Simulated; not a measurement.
# Hg6Sc2, PBE: a self-consistent calculation at fixed positions

Program: an electronic-structure code (development build), plane waves with its own PAW datasets. The cell is disordered. It was generated, and needn't be a real material.

## Input

Lengths are in Å, energies in eV and positions fractional. Keys for the starting density, mixing and convergence are left out.

```yaml
crystal:
  lattice:
    - [5.809484, 1.988691, 2.081147]
    - [-0.241962, 5.418655, 0.698754]
    - [-0.707861, -0.580973, 5.44152]
  atoms:
    - { symbol: Hg, position: [0.569384, 0.690815, 0.785296] }
    - { symbol: Hg, position: [0.716837, 0.100753, 0.645809] }
    - { symbol: Hg, position: [0.061228, 0.477723, 0.335787] }
    - { symbol: Hg, position: [0.19171, 0.584527, 0.780206] }
    - { symbol: Hg, position: [0.914556, 0.324591, 0.932568] }
    - { symbol: Hg, position: [0.183243, 0.006105, 0.51644] }
    - { symbol: Sc, position: [0.754328, 0.911329, 0.143899] }
    - { symbol: Sc, position: [0.510804, 0.498925, 0.310698] }
kpoints:
  mp_grid: { grid: [3, 4, 4], shift: [0.0, 0.5, 0.5] }
magnetization:
  spin_polarized: false
scf:
  occupations: { method: fermi_dirac }
  lower_state_search: "off"
hamiltonian:
  pseudopotentials: { kind: paw }
  xc: pbe
basis:
  ecutwfc: 420
```

## Result

- Free energy: -87151.0055 eV per cell, -10893.8757 eV per atom (its zero depends on the PAW datasets)
- Energy extrapolated to zero smearing: -87150.9091 eV per cell
- Valence electrons: 142
- k-points at the start of the run: 24
- Spin: not polarised

Electrons near each atom are the smooth valence density's integral over a sphere (radii in Å: Hg 1.40, Sc 1.40). The spheres may overlap, only waves up to 11 Å⁻¹ are summed, and the values aren't ionic charges.

| Atom | Electrons |
|---|---|
| Hg 1 | 18.77 |
| Hg 2 | 18.75 |
| Hg 3 | 18.72 |
| Hg 4 | 18.77 |
| Hg 5 | 18.84 |
| Hg 6 | 18.69 |
| Sc 7 | 9.49 |
| Sc 8 | 9.48 |

Long-wave Fourier components of the smooth valence density, as its integral over the cell times exp(-iG·r), in electrons:

| h k l | d, Å | Re | Im |
|---|---|---|---|
| 1 0 0 | 6.085 | 16.3 | 4.46 |
| 0 0 1 | 5.437 | -11.5 | 25.8 |
| 0 1 0 | 5.206 | -15.8 | 0.83 |
| 1 1 0 | 4.733 | 3.84 | -6.08 |
| 1 0 1 | 4.445 | -2.79 | 8.86 |
| 0 1 -1 | 3.810 | -10.3 | -3.15 |
| 1 1 1 | 3.777 | -1.27 | 9.27 |
| 1 0 -1 | 3.751 | 5.46 | 26.7 |
| 0 1 1 | 3.712 | -24.0 | 6.75 |
| 1 -1 0 | 3.467 | -18.0 | 34.8 |
| 1 1 -1 | 3.393 | -9.51 | -20.3 |
| 1 -1 1 | 3.087 | -19.6 | 4.74 |
| 2 1 0 | 3.066 | -17.7 | 2.18 |
| 2 0 0 | 3.043 | -6.43 | -30.8 |

This state isn't known to be the ground state.
